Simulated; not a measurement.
# F4Pb, PBE with spin-orbit coupling: a self-consistent calculation at fixed positions

Program: an electronic-structure code (development build), plane waves with its own PAW datasets. The cell is strained, with displaced atoms. It was generated, and needn't be a real material.

## Input

Lengths are in Å, energies in eV and positions fractional. Keys for the starting density, mixing and convergence are left out.

```yaml
crystal:
  lattice:
    - [-0.00787, 4.282108, 0.009072]
    - [4.250405, -0.00787, -0.04266]
    - [2.161597, 2.128543, -4.040278]
  atoms:
    - { symbol: F, position: [0.239189, 0.233589, 0.513138] }
    - { symbol: F, position: [0.768314, 0.755147, 0.480971] }
    - { symbol: F, position: [0.480367, 0.996416, 0.999475] }
    - { symbol: F, position: [0.006978, 0.515705, 0.994749] }
    - { symbol: Pb, position: [0.999731, 0.987807, 0.000987] }
kpoints:
  mp_grid: { grid: [5, 5, 5], shift: [0.0, 0.5, 0.0] }
magnetization:
  noncollinear: true
  spin_orbit: true
scf:
  occupations: { method: fermi_dirac }
hamiltonian:
  pseudopotentials: { kind: paw_fr }
  xc: pbe
basis:
  ecutwfc: 420
```

## Result

- Free energy: -15176.0544 eV per cell, -3035.2109 eV per atom (its zero depends on the PAW datasets)
- Energy extrapolated to zero smearing: -15176.0544 eV per cell
- Valence electrons: 42
- k-points at the start of the run: 63
- Spin: spinor wavefunctions, with every site's spin moment under 0.01 μB

Electrons near each atom are the smooth valence density's integral over a sphere (radii in Å: F 0.96, Pb 1.40). The spheres may overlap, only waves up to 11 Å⁻¹ are summed, and the values aren't ionic charges.

| Atom | Electrons |
|---|---|
| F 1 | 6.66 |
| F 2 | 6.68 |
| F 3 | 6.72 |
| F 4 | 6.73 |
| Pb 5 | 12.36 |

Long-wave Fourier components of the smooth valence density, as its integral over the cell times exp(-iG·r), in electrons:

| h k l | d, Å | Re | Im |
|---|---|---|---|
| 0 0 1 | 4.023 | 9.22 | -0.06 |
| 0 1 1 | 3.789 | 9.28 | 1.21 |
| 1 0 0 | 3.787 | 10.0 | -1.03 |
| 1 0 1 | 3.773 | 9.02 | -0.87 |
| 0 1 0 | 3.727 | 9.61 | 1.43 |
| 1 -1 0 | 3.022 | 7.34 | -2.05 |
| 1 1 1 | 3.011 | 7.37 | 0.65 |
| 1 -1 -1 | 2.436 | -13.1 | -0.25 |
| 1 1 2 | 2.424 | -13.1 | -0.43 |
| 1 1 0 | 2.398 | -12.8 | 0.33 |
| 1 -1 1 | 2.396 | -13.0 | -1.00 |
| 0 1 2 | 2.289 | 4.12 | 0.54 |
| 1 0 -1 | 2.277 | 3.61 | -0.76 |
| 1 0 2 | 2.269 | 4.33 | -0.55 |

This state isn't known to be the ground state.
